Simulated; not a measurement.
# Rb5Er, PBE: a self-consistent calculation at fixed positions

Program: an electronic-structure code (development build), plane waves with its own PAW datasets. The cell is a known structure type with other elements put in, at an estimated volume. It was generated, and needn't be a real material.

## Input

Lengths are in Å, energies in eV and positions fractional. Keys for the starting density, mixing and convergence are left out.

```yaml
crystal:
  lattice:
    - [0.0, 4.818147, 4.818147]
    - [4.818147, 0.0, 4.818147]
    - [4.818147, 4.818147, 0.0]
  atoms:
    - { symbol: Rb, position: [0.625, 0.625, 0.625] }
    - { symbol: Rb, position: [0.125, 0.625, 0.625] }
    - { symbol: Rb, position: [0.625, 0.625, 0.125] }
    - { symbol: Rb, position: [0.625, 0.125, 0.625] }
    - { symbol: Er, position: [0.0, 0.0, 0.0] }
    - { symbol: Rb, position: [0.25, 0.25, 0.25] }
kpoints:
  mp_grid: { grid: [3, 3, 3], shift: [0.0, 0.0, 0.0] }
magnetization:
  spin_polarized: false
scf:
  occupations: { method: fermi_dirac }
  lower_state_search: "off"
hamiltonian:
  pseudopotentials: { kind: paw }
  xc: pbe
basis:
  ecutwfc: 420
```

## Result

- Free energy: -28417.1217 eV per cell, -4736.1869 eV per atom (its zero depends on the PAW datasets)
- Energy extrapolated to zero smearing: -28416.7642 eV per cell
- Valence electrons: 67
- k-points at the start of the run: 4
- Spin: not polarised

Electrons near each atom are the smooth valence density's integral over a sphere (radii in Å: Rb 1.40, Er 1.40). The spheres may overlap, only waves up to 11 Å⁻¹ are summed, and the values aren't ionic charges.

| Atom | Electrons |
|---|---|
| Rb 1 | 7.54 |
| Rb 2 | 7.54 |
| Rb 3 | 7.54 |
| Rb 4 | 7.54 |
| Er 5 | 19.98 |
| Rb 6 | 7.50 |

Long-wave Fourier components of the smooth valence density, as its integral over the cell times exp(-iG·r), in electrons:

| h k l | d, Å | Re | Im |
|---|---|---|---|
| 0 0 1 | 5.564 | 9.41 | 2.75 |
| 0 1 0 | 5.564 | 9.41 | 2.75 |
| 1 0 0 | 5.564 | 9.41 | 2.75 |
| 1 1 1 | 5.564 | 9.41 | -2.75 |
| 0 1 1 | 4.818 | 11.8 | 0.00 |
| 1 0 1 | 4.818 | 11.8 | 0.00 |
| 1 1 0 | 4.818 | 11.8 | 0.00 |
| 0 1 -1 | 3.407 | 20.4 | 0.00 |
| 1 0 -1 | 3.407 | 20.4 | 0.00 |
| 1 1 2 | 3.407 | 20.4 | 0.00 |
| 1 2 1 | 3.407 | 20.4 | 0.00 |
| 1 -1 0 | 3.407 | 20.4 | 0.00 |
| 2 1 1 | 3.407 | 20.4 | 0.00 |
| 0 1 2 | 2.905 | 19.9 | 9.53 |

This state isn't known to be the ground state.
